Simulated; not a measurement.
# In2H4, PBE: a self-consistent calculation at fixed positions

Program: an electronic-structure code (development build), plane waves with its own PAW datasets. The cell is a known structure type with other elements put in, at an estimated volume. It was generated, and needn't be a real material.

## Input

Lengths are in Å, energies in eV and positions fractional. Keys for the starting density, mixing and convergence are left out.

```yaml
crystal:
  lattice:
    - [4.660289, 0.0, 0.0]
    - [0.0, 4.660289, 0.0]
    - [0.0, 0.0, 3.136565]
  atoms:
    - { symbol: In, position: [0.0, 0.0, 0.0] }
    - { symbol: In, position: [0.5, 0.5, 0.5] }
    - { symbol: H, position: [0.3053, 0.3053, 0.0] }
    - { symbol: H, position: [0.1947, 0.8053, 0.5] }
    - { symbol: H, position: [0.6947, 0.6947, 0.0] }
    - { symbol: H, position: [0.8053, 0.1947, 0.5] }
kpoints:
  mp_grid: { grid: [4, 4, 6], shift: [0.0, 0.0, 0.0] }
magnetization:
  spin_polarized: false
scf:
  occupations: { method: cold, width: 0.062 }
  lower_state_search: "off"
hamiltonian:
  pseudopotentials: { kind: paw }
  xc: pbe
basis:
  ecutwfc: 420
```

## Result

- Free energy: -11256.2107 eV per cell, -1876.0351 eV per atom (its zero depends on the PAW datasets)
- Energy extrapolated to zero smearing: -11256.2098 eV per cell
- Valence electrons: 30
- k-points at the start of the run: 24
- Spin: not polarised

Electrons near each atom are the smooth valence density's integral over a sphere (radii in Å: In 1.40, H 0.66). The spheres may overlap, only waves up to 11 Å⁻¹ are summed, and the values aren't ionic charges.

| Atom | Electrons |
|---|---|
| In 1 | 11.60 |
| In 2 | 11.60 |
| H 3 | 0.66 |
| H 4 | 0.66 |
| H 5 | 0.66 |
| H 6 | 0.66 |

Long-wave Fourier components of the smooth valence density, as its integral over the cell times exp(-iG·r), in electrons:

| h k l | d, Å | Re | Im |
|---|---|---|---|
| 1 1 0 | 3.295 | 16.7 | 0.00 |
| 1 -1 0 | 3.295 | 16.7 | 0.00 |
| 0 1 1 | 2.602 | 12.3 | 0.00 |
| 0 1 -1 | 2.602 | 12.3 | 0.00 |
| 1 0 1 | 2.602 | 12.3 | 0.00 |
| 1 0 -1 | 2.602 | 12.3 | 0.00 |
| 0 2 0 | 2.330 | 9.94 | 0.00 |
| 2 0 0 | 2.330 | 9.94 | 0.00 |
| 1 1 1 | 2.272 | -1.95 | 0.00 |
| 1 1 -1 | 2.272 | -1.95 | 0.00 |
| 1 -1 1 | 2.272 | 1.95 | 0.00 |
| 1 -1 -1 | 2.272 | 1.95 | 0.00 |
| 1 2 0 | 2.084 | 1.16 | 0.00 |
| 1 -2 0 | 2.084 | -1.16 | 0.00 |

This state isn't known to be the ground state.
